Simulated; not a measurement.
# Sb2TeSe2, a composed functional: a self-consistent calculation at fixed positions

Program: an electronic-structure code (development build), plane waves with its own PAW datasets. The cell matches entry 1008844 of the Crystallography Open Database, at 0.993 times its volume per atom.

## Input

Lengths are in Å, energies in eV and positions fractional. Keys for the starting density, mixing and convergence are left out.

```yaml
crystal:
  lattice:
    - [2.05104998, 1.18417211, 9.80799931]
    - [-2.05104998, 1.18417211, 9.80799931]
    - [0.0, -2.36834422, 9.80799931]
  atoms:
    - { symbol: Sb, position: [0.39, 0.39, 0.39] }
    - { symbol: Sb, position: [0.5988, 0.5988, 0.5988] }
    - { symbol: Te, position: [0.208, 0.208, 0.208] }
    - { symbol: Se, position: [0.779, 0.779, 0.779] }
    - { symbol: Se, position: [0.9951, 0.9951, 0.9951] }
kpoints:
  mp_grid: { grid: [5, 5, 5], shift: [0.5, 0.5, 0.5] }
magnetization:
  spin_polarized: false
scf:
  occupations: { method: fermi_dirac, width: 0.0338 }
  lower_state_search: "off"
hamiltonian:
  pseudopotentials: { kind: paw }
  xc: { exchange: pbe, correlation: pbe }
basis:
  ecutwfc: 420
```

## Result

- Free energy: -30888.1373 eV per cell, -6177.6275 eV per atom (its zero depends on the PAW datasets)
- Energy extrapolated to zero smearing: -30888.1372 eV per cell
- Valence electrons: 78
- k-points at the start of the run: 19
- Spin: not polarised

Electrons near each atom are the smooth valence density's integral over a sphere (radii in Å: Sb 1.40, Te 1.40, Se 1.40). The spheres may overlap, only waves up to 11 Å⁻¹ are summed, and the values aren't ionic charges.

| Atom | Electrons |
|---|---|
| Sb 1 | 12.83 |
| Sb 2 | 12.97 |
| Te 3 | 14.08 |
| Se 4 | 14.84 |
| Se 5 | 14.95 |

Long-wave Fourier components of the smooth valence density, as the integral over the cell of the density times exp(-iG·r), in electrons:

| h k l | d, Å | Re | Im |
|---|---|---|---|
| 1 1 1 | 9.808 | 7.39 | 0.03 |
| 2 2 2 | 4.904 | -8.88 | -1.56 |
| 0 1 0 | 3.527 | 1.15 | 1.30 |
| 1 0 0 | 3.527 | 1.15 | 1.30 |
| 0 0 1 | 3.527 | 1.15 | 1.30 |
| 1 1 0 | 3.453 | -3.32 | -0.03 |
| 0 1 1 | 3.453 | -3.32 | -0.03 |
| 1 0 1 | 3.453 | -3.32 | -0.03 |
| 3 3 3 | 3.269 | 12.9 | 4.12 |
| 1 2 1 | 3.199 | 8.64 | 0.19 |
| 2 1 1 | 3.199 | 8.64 | 0.19 |
| 1 1 2 | 3.199 | 8.64 | 0.19 |
| 2 2 1 | 3.041 | 46.1 | 9.13 |
| 1 2 2 | 3.041 | 46.1 | 9.13 |

This state isn't known to be the ground state.
